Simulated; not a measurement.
# Hg4Zn2Ca8, a composed functional: a self-consistent calculation at fixed positions

Program: an electronic-structure code (development build), plane waves with its own PAW datasets. The cell is a known structure type with other elements put in, at an estimated volume. It was generated, and needn't be a real material.

## Input

Lengths are in Å, energies in eV and positions fractional. Keys for the starting density, mixing and convergence are left out.

```yaml
crystal:
  lattice:
    - [6.700739, 0.0, 0.0]
    - [0.0, 6.971883, 0.0]
    - [2.511234, 0.0, 7.751569]
  atoms:
    - { symbol: Hg, position: [0.25638, 0.52333, 0.43317] }
    - { symbol: Hg, position: [0.74362, 0.02333, 0.56683] }
    - { symbol: Zn, position: [0.7813, 0.4725, 0.7976] }
    - { symbol: Zn, position: [0.2187, 0.9725, 0.2024] }
    - { symbol: Ca, position: [0.0182, 0.2464, 0.2562] }
    - { symbol: Ca, position: [0.9818, 0.7464, 0.7438] }
    - { symbol: Ca, position: [0.035, 0.2356, 0.7275] }
    - { symbol: Ca, position: [0.965, 0.7356, 0.2725] }
    - { symbol: Hg, position: [0.2269, 0.5125, 0.94563] }
    - { symbol: Hg, position: [0.7731, 0.0125, 0.05437] }
    - { symbol: Ca, position: [0.5837, 0.4523, 0.6199] }
    - { symbol: Ca, position: [0.4163, 0.9523, 0.3801] }
    - { symbol: Ca, position: [0.5953, 0.4447, 0.0832] }
    - { symbol: Ca, position: [0.4047, 0.9447, 0.9168] }
kpoints:
  mp_grid: { grid: [3, 3, 3], shift: [0.0, 0.0, 0.5] }
magnetization:
  spin_polarized: false
scf:
  occupations: { method: fermi_dirac }
  lower_state_search: "off"
hamiltonian:
  pseudopotentials: { kind: paw }
  xc: { exchange: { b88: 0.22, pbe: 0.78 }, correlation: lda }
basis:
  ecutwfc: 420
```

## Result

- Free energy: -77085.9337 eV per cell, -5506.1381 eV per atom (its zero depends on the PAW datasets)
- Energy extrapolated to zero smearing: -77085.7563 eV per cell
- Valence electrons: 184
- k-points at the start of the run: 10
- Spin: not polarised

Electrons near each atom are the smooth valence density's integral over a sphere (radii in Å: Hg 1.40, Zn 1.40, Ca 1.40). The spheres may overlap, only waves up to 11 Å⁻¹ are summed, and the values aren't ionic charges.

| Atom | Electrons |
|---|---|
| Hg 1 | 18.72 |
| Hg 2 | 18.72 |
| Zn 3 | 11.93 |
| Zn 4 | 11.93 |
| Ca 5 | 8.68 |
| Ca 6 | 8.68 |
| Ca 7 | 8.68 |
| Ca 8 | 8.68 |
| Hg 9 | 18.71 |
| Hg 10 | 18.71 |
| Ca 11 | 8.66 |
| Ca 12 | 8.66 |
| Ca 13 | 8.62 |
| Ca 14 | 8.62 |

Long-wave Fourier components of the smooth valence density, as its integral over the cell times exp(-iG·r), in electrons:

| h k l | d, Å | Re | Im |
|---|---|---|---|
| 0 0 1 | 7.752 | 7.02 | 0.00 |
| 1 0 0 | 6.375 | 12.8 | 0.00 |
| 1 0 1 | 5.895 | -19.5 | 0.00 |
| 0 1 1 | 5.184 | 4.90 | -19.5 |
| 0 1 -1 | 5.184 | -4.90 | 19.5 |
| 1 1 0 | 4.705 | 11.0 | 29.2 |
| 1 -1 0 | 4.705 | -11.0 | 29.2 |
| 1 1 1 | 4.502 | -0.04 | -8.82 |
| 1 -1 1 | 4.502 | 0.04 | -8.82 |
| 1 0 -1 | 4.314 | 23.7 | 0.00 |
| 1 0 2 | 3.886 | 10.0 | 0.00 |
| 0 0 2 | 3.876 | 8.41 | 0.00 |
| 1 1 -1 | 3.669 | 0.77 | -3.75 |
| 1 -1 -1 | 3.669 | -0.77 | -3.75 |

This state isn't known to be the ground state.
